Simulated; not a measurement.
# Ca2V2N4, PBE +U with spin-orbit coupling: a self-consistent calculation at fixed positions

Program: an electronic-structure code (development build), plane waves with its own PAW datasets. The cell is a known structure type with other elements put in, at an estimated volume. It was generated, and needn't be a real material.

## Input

Lengths are in Å, energies in eV and positions fractional. Keys for the starting density, mixing and convergence are left out.

```yaml
crystal:
  lattice:
    - [3.850633, 0.0, 0.0]
    - [0.0, 3.534874, 0.0]
    - [0.0, 0.0, 7.378464]
  atoms:
    - { symbol: Ca, position: [0.086, 0.0, 0.849] }
    - { symbol: Ca, position: [0.586, 0.5, 0.151] }
    - { symbol: V, position: [0.082, 0.0, 0.41], spin: 2, spin_axis: [1.0, 0.0, 0.0] }
    - { symbol: V, position: [0.582, 0.5, 0.59], spin: 2, spin_axis: [1.0, 0.0, 0.0] }
    - { symbol: "N", position: [0.5884, 0.0, 0.4726] }
    - { symbol: "N", position: [0.0884, 0.5, 0.5274] }
    - { symbol: "N", position: [0.1197, 0.0, 0.1627] }
    - { symbol: "N", position: [0.6197, 0.5, 0.8373] }
kpoints:
  mp_grid: { grid: [5, 5, 3], shift: [0.0, 0.5, 0.5] }
magnetization:
  noncollinear: true
  spin_orbit: true
scf:
  occupations: { method: fermi_dirac }
hamiltonian:
  pseudopotentials: { kind: paw_fr }
  xc: pbe
  hubbard:
    projectors: all-electron-ortho-atomic
    sites: [{ species: V, l: d, u_eff: 1.95 }]
total_charge: -1
basis:
  ecutwfc: 420
```

## Result

- Free energy: -10986.7882 eV per cell, -1373.3485 eV per atom (its zero depends on the PAW datasets)
- Energy extrapolated to zero smearing: -10986.7537 eV per cell
- Valence electrons: 67
- k-points at the start of the run: 22
- Spin: spinor wavefunctions
- Total spin moment of the cell: about (3.0, 0.0, 0.0) μB

Electrons near each atom are the smooth valence density's integral over a sphere (radii in Å: Ca 1.40, V 1.40, N 1.02). The spheres may overlap, only waves up to 11 Å⁻¹ are summed, and the values aren't ionic charges. The spin moments are the program's own, under a smooth weight round each atom that overlaps its neighbours', so an atom can show some of a neighbour's spin and they needn't add up to the total.

| Atom | Electrons | Spin moment (x, y, z), μB |
|---|---|---|
| Ca 1 | 8.69 | 0.06, 0.00, 0.00 |
| Ca 2 | 8.69 | 0.06, 0.00, 0.00 |
| V 3 | 13.54 | 1.23, 0.00, 0.00 |
| V 4 | 13.54 | 1.23, 0.00, 0.00 |
| N 5 | 5.11 | 0.26, 0.00, 0.00 |
| N 6 | 5.11 | 0.26, 0.00, 0.00 |
| N 7 | 4.92 | 0.03, 0.00, 0.00 |
| N 8 | 4.92 | 0.03, 0.00, 0.00 |

Eigenvalues of the Hubbard occupation matrices (spin and orbital together):

- V 3 3d: 0.12 0.19 0.23 0.28 0.31 0.36 0.41 0.45 0.50 0.90
- V 4 3d: 0.12 0.19 0.23 0.28 0.31 0.36 0.41 0.45 0.50 0.90

Long-wave Fourier components of the smooth valence density, as its integral over the cell times exp(-iG·r), in electrons:

| h k l | d, Å | Re | Im |
|---|---|---|---|
| 0 0 1 | 7.378 | -14.1 | 0.00 |
| 0 0 2 | 3.689 | 7.69 | 0.00 |
| 1 0 1 | 3.414 | -3.42 | -3.48 |
| 1 0 -1 | 3.414 | 3.42 | 3.48 |
| 0 1 1 | 3.188 | 0.00 | -7.26 |
| 0 1 -1 | 3.188 | 0.00 | 7.26 |
| 1 0 2 | 2.664 | 6.79 | 14.4 |
| 1 0 -2 | 2.664 | -6.79 | -14.4 |
| 1 1 0 | 2.604 | 20.7 | -13.4 |
| 1 -1 0 | 2.604 | 20.7 | -13.4 |
| 0 1 2 | 2.552 | 0.00 | 19.3 |
| 0 1 -2 | 2.552 | 0.00 | -19.3 |
| 0 0 3 | 2.459 | -18.0 | 0.00 |
| 1 1 1 | 2.456 | 1.28 | -1.97 |

This state isn't known to be the ground state.
